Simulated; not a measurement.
# CaF5SeTi, a composed functional: a self-consistent calculation at fixed positions

Program: an electronic-structure code (development build), plane waves with its own PAW datasets. The cell is a crystal's, with a point defect. It was generated, and needn't be a real material.

## Input

Lengths are in Å, energies in eV and positions fractional. Keys for the starting density, mixing and convergence are left out.

```yaml
crystal:
  lattice:
    - [3.061706, 1.844687, 5.07337]
    - [-3.0622, 1.857056, 5.0693]
    - [-3.05124, -5.479841, -0.025582]
  atoms:
    - { symbol: Ca, position: [0.017533, 0.470741, 0.533505] }
    - { symbol: F, position: [0.51415, 0.696345, 0.260005] }
    - { symbol: F, position: [0.001377, 0.22383, 0.728898] }
    - { symbol: F, position: [0.923339, 0.266267, 0.195607] }
    - { symbol: Se, position: [0.54154, 0.27745, 0.742985] }
    - { symbol: F, position: [0.00744, 0.843489, 0.713983] }
    - { symbol: F, position: [0.089373, 0.744188, 0.294006] }
    - { symbol: Ti, position: [0.045025, 0.974166, 0.015276] }
kpoints:
  mp_grid: { grid: [4, 4, 4], shift: [0.5, 0.0, 0.5] }
magnetization:
  spin_polarized: false
scf:
  occupations: { method: fermi_dirac, width: 0.0566 }
  lower_state_search: "off"
hamiltonian:
  pseudopotentials: { kind: paw }
  xc: { exchange: r2scan, correlation: pbe }
total_charge: -2
basis:
  ecutwfc: 500
```

## Result

- Free energy: -13853.1111 eV per cell, -1731.6389 eV per atom (its zero depends on the PAW datasets)
- Energy extrapolated to zero smearing: -13853.0738 eV per cell
- Valence electrons: 75
- k-points at the start of the run: 32
- Spin: not polarised

Electrons near each atom are the smooth valence density's integral over a sphere (radii in Å: Ca 1.40, F 0.96, Se 1.40, Ti 1.40). The spheres may overlap, only waves up to 11 Å⁻¹ are summed, and the values aren't ionic charges.

| Atom | Electrons |
|---|---|
| Ca 1 | 8.83 |
| F 2 | 6.79 |
| F 3 | 6.80 |
| F 4 | 6.77 |
| Se 5 | 15.53 |
| F 6 | 6.78 |
| F 7 | 6.75 |
| Ti 8 | 11.24 |

Long-wave Fourier components of the smooth valence density, as its integral over the cell times exp(-iG·r), in electrons:

| h k l | d, Å | Re | Im |
|---|---|---|---|
| 0 0 1 | 5.145 | -1.02 | 8.64 |
| 1 1 0 | 5.063 | 20.0 | 3.13 |
| 0 1 0 | 5.056 | 1.16 | -8.59 |
| 1 0 -1 | 5.045 | 3.96 | 4.41 |
| 1 1 -1 | 4.465 | 32.1 | -5.56 |
| 1 0 0 | 4.371 | 20.2 | -0.07 |
| 0 1 1 | 4.356 | 35.7 | 1.58 |
| 0 1 -1 | 3.145 | -5.75 | -4.18 |
| 1 0 -2 | 3.134 | 7.67 | 3.00 |
| 1 1 1 | 3.110 | -3.22 | -3.06 |
| 1 2 0 | 3.102 | 9.15 | 3.35 |
| 2 1 -1 | 3.102 | -2.44 | 7.48 |
| 1 -1 -1 | 3.062 | -3.74 | -6.00 |
| 1 1 -2 | 2.703 | -7.16 | -3.53 |

This state isn't known to be the ground state.
